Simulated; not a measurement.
# Sb3Mn4, a composed functional: a self-consistent calculation at fixed positions

Program: an electronic-structure code (development build), plane waves with its own PAW datasets. The cell is a crystal's, with a point defect. It was generated, and needn't be a real material.

## Input

Lengths are in Å, energies in eV and positions fractional. Keys for the starting density, mixing and convergence are left out.

```yaml
crystal:
  lattice:
    - [2.02295, 3.579881, -5.655617]
    - [-2.097723, 3.668827, 0.028185]
    - [2.147451, 3.743314, 5.800501]
  atoms:
    - { symbol: Sb, position: [0.034281, 0.342431, 0.297799] }
    - { symbol: Sb, position: [0.514978, 0.327979, 0.756664] }
    - { symbol: Sb, position: [0.478534, 0.668485, 0.21907] }
    - { symbol: Mn, position: [0.035359, 0.963605, 0.045417] }
    - { symbol: Mn, position: [0.469235, 0.005191, 0.49268] }
    - { symbol: Mn, position: [0.270081, 0.98001, 0.720346] }
    - { symbol: Mn, position: [0.746086, 0.952746, 0.256561] }
kpoints:
  mp_grid: { grid: [3, 5, 3], shift: [0.5, 0.5, 0.5] }
magnetization:
  spin_polarized: false
scf:
  occupations: { method: fermi_dirac }
  lower_state_search: "off"
hamiltonian:
  pseudopotentials: { kind: paw }
  xc: { exchange: b88, correlation: lyp }
basis:
  ecutwfc: 420
```

## Result

- Free energy: -35121.2258 eV per cell, -5017.3180 eV per atom (its zero depends on the PAW datasets)
- Energy extrapolated to zero smearing: -35120.8553 eV per cell
- Valence electrons: 105
- k-points at the start of the run: 23
- Spin: not polarised

Electrons near each atom are the smooth valence density's integral over a sphere (radii in Å: Sb 1.40, Mn 1.40). The spheres may overlap, only waves up to 11 Å⁻¹ are summed, and the values aren't ionic charges.

| Atom | Electrons |
|---|---|
| Sb 1 | 13.24 |
| Sb 2 | 13.17 |
| Sb 3 | 13.19 |
| Mn 4 | 14.13 |
| Mn 5 | 14.42 |
| Mn 6 | 14.36 |
| Mn 7 | 14.30 |

Long-wave Fourier components of the smooth valence density, as its integral over the cell times exp(-iG·r), in electrons:

| h k l | d, Å | Re | Im |
|---|---|---|---|
| 0 0 1 | 6.219 | -4.44 | -16.9 |
| 1 0 0 | 6.039 | -15.1 | -8.74 |
| 1 0 -1 | 5.725 | -0.66 | 18.7 |
| 0 1 1 | 3.982 | 9.99 | 8.83 |
| 1 1 0 | 3.947 | 0.97 | -9.57 |
| 1 1 1 | 3.664 | 25.1 | 12.1 |
| 0 1 0 | 3.638 | 29.8 | -1.57 |
| 1 0 1 | 3.626 | 34.5 | -11.8 |
| 1 0 -2 | 3.424 | 16.2 | -4.86 |
| 2 0 -1 | 3.333 | 5.42 | 3.18 |
| 0 1 2 | 3.126 | 21.6 | -5.05 |
| 0 0 2 | 3.110 | -26.1 | -5.53 |
| 1 1 -1 | 3.078 | 24.2 | -2.39 |
| 1 -1 -1 | 3.064 | -21.9 | 2.67 |

This state isn't known to be the ground state.
